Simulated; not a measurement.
# O3CoNd, r2SCAN0: a self-consistent calculation at fixed positions

Program: an electronic-structure code (development build), plane waves with its own PAW datasets. The cell matches entry 4124854 of the Crystallography Open Database, at 0.993 times its volume per atom.

## Input

Lengths are in Å, energies in eV and positions fractional. Keys for the starting density, mixing and convergence are left out.

```yaml
crystal:
  lattice:
    - [3.76154, 0.0, 0.0]
    - [0.0, 3.76154, 0.0]
    - [0.0, 0.0, 3.76154]
  atoms:
    - { symbol: O, position: [0.5, 0.5, 0.0] }
    - { symbol: O, position: [0.0, 0.5, 0.5] }
    - { symbol: O, position: [0.5, 0.0, 0.5] }
    - { symbol: Co, position: [0.5, 0.5, 0.5], spin: 3.0 }
    - { symbol: Nd, position: [0.0, 0.0, 0.0], spin: 3.0 }
kpoints:
  mp_grid: { grid: [3, 3, 3], shift: [0, 0, 0] }
magnetization:
  spin_polarized: true
scf:
  occupations: { method: cold, width: 0.1411 }
hamiltonian:
  pseudopotentials: { kind: paw }
  xc: r2scan0
basis:
  ecutwfc: 500
```

## Result

The hybrid ran on the mesh above. Its free energy and density were then corrected to a 5×5×5 mesh, by adding the change that an r2SCAN run showed between the two meshes.

- Free energy: -14182.3925 eV per cell, -2836.4785 eV per atom (its zero depends on the PAW datasets)
- Valence electrons: 49
- Spin: collinear
- Total spin moment of the cell: about 3.0 μB

Electrons near each atom are the smooth valence density's integral over a sphere (radii in Å: O 0.95, Co 1.39, Nd 1.40). The spheres may overlap, only waves up to 11 Å⁻¹ are summed, and the values aren't ionic charges. The spin moments are the program's own, from other spheres that don't overlap.

| Atom | Electrons | Spin moment, μB |
|---|---|---|
| O 1 | 5.81 | -0.01 |
| O 2 | 5.81 | -0.01 |
| O 3 | 5.81 | -0.01 |
| Co 4 | 18.13 | 0.00 |
| Nd 5 | 11.27 | 2.97 |

Long-wave Fourier components of the smooth valence density, as the integral over the cell of the density times exp(-iG·r), in electrons:

| h k l | d, Å | Re | Im |
|---|---|---|---|
| 0 0 1 | 3.761 | -10.5 | 0.00 |
| 0 1 0 | 3.761 | -10.5 | 0.00 |
| 1 0 0 | 3.761 | -10.5 | 0.00 |
| 0 1 1 | 2.660 | 12.9 | 0.00 |
| 0 1 -1 | 2.660 | 12.9 | 0.00 |
| 1 0 1 | 2.660 | 12.9 | 0.00 |
| 1 0 -1 | 2.660 | 12.9 | 0.00 |
| 1 1 0 | 2.660 | 12.9 | 0.00 |
| 1 -1 0 | 2.660 | 12.9 | 0.00 |
| 1 1 1 | 2.172 | 3.89 | 0.00 |
| 1 1 -1 | 2.172 | 3.88 | 0.00 |
| 1 -1 1 | 2.172 | 3.89 | 0.00 |
| 1 -1 -1 | 2.172 | 3.88 | 0.00 |
| 0 0 2 | 1.881 | 20.0 | 0.00 |

This state isn't known to be the ground state. The atoms' spin moments are those before the correction to the finer mesh. A hybrid can settle in a wrong state on a partly filled d or f shell, so these values are doubtful.
